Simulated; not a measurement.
# NiF3Cs, PBE: a self-consistent calculation at fixed positions

Program: an electronic-structure code (development build), plane waves with its own PAW datasets. The cell is a known structure type with other elements put in, at an estimated volume. It was generated, and needn't be a real material.

## Input

Lengths are in Å, energies in eV and positions fractional. Keys for the starting density, mixing and convergence are left out.

```yaml
crystal:
  lattice:
    - [4.07617602, 0.0, 0.0]
    - [0.0, 4.07617602, 0.0]
    - [0.0, 0.0, 4.07617602]
  atoms:
    - { symbol: Ni, position: [0.0, 0.0, 0.0], spin: 2.0 }
    - { symbol: F, position: [0.5, 0.0, 0.0] }
    - { symbol: F, position: [0.0, 0.5, 0.0] }
    - { symbol: F, position: [0.0, 0.0, 0.5] }
    - { symbol: Cs, position: [0.5, 0.5, 0.5] }
kpoints:
  mp_grid: { grid: [5, 5, 5], shift: [0.0, 0.0, 0.0] }
magnetization:
  spin_polarized: true
scf:
  occupations: { method: fermi_dirac, width: 0.0269 }
hamiltonian:
  pseudopotentials: { kind: paw }
  xc: pbe
basis:
  ecutwfc: 420
```

## Result

- Free energy: -13937.2868 eV per cell, -2787.4574 eV per atom (its zero depends on the PAW datasets)
- Energy extrapolated to zero smearing: -13937.2868 eV per cell
- Valence electrons: 48
- k-points at the start of the run: 10
- Spin: collinear
- Total spin moment of the cell: about 2.0 μB

Electrons near each atom are the smooth valence density's integral over a sphere (radii in Å: Ni 1.38, F 0.96, Cs 1.40). The spheres may overlap, only waves up to 11 Å⁻¹ are summed, and the values aren't ionic charges. The spin moments are the program's own, from other spheres that don't overlap.

| Atom | Electrons | Spin moment, μB |
|---|---|---|
| Ni 1 | 17.44 | 1.69 |
| F 2 | 6.73 | 0.08 |
| F 3 | 6.73 | 0.08 |
| F 4 | 6.73 | 0.08 |
| Cs 5 | 6.81 | 0.00 |

Long-wave Fourier components of the smooth valence density, as the integral over the cell of the density times exp(-iG·r), in electrons:

| h k l | d, Å | Re | Im |
|---|---|---|---|
| 0 0 1 | 4.076 | 16.3 | 0.00 |
| 0 1 0 | 4.076 | 16.3 | 0.00 |
| 1 0 0 | 4.076 | 16.3 | 0.00 |
| 0 1 1 | 2.882 | 10.5 | 0.00 |
| 0 1 -1 | 2.882 | 10.5 | 0.00 |
| 1 0 1 | 2.882 | 10.5 | 0.00 |
| 1 0 -1 | 2.882 | 10.5 | 0.00 |
| 1 1 0 | 2.882 | 10.5 | 0.00 |
| 1 -1 0 | 2.882 | 10.5 | 0.00 |
| 1 1 1 | 2.353 | -3.73 | 0.00 |
| 1 1 -1 | 2.353 | -3.73 | 0.00 |
| 1 -1 1 | 2.353 | -3.73 | 0.00 |
| 1 -1 -1 | 2.353 | -3.73 | 0.00 |
| 0 0 2 | 2.038 | 23.6 | 0.00 |

This state isn't known to be the ground state.
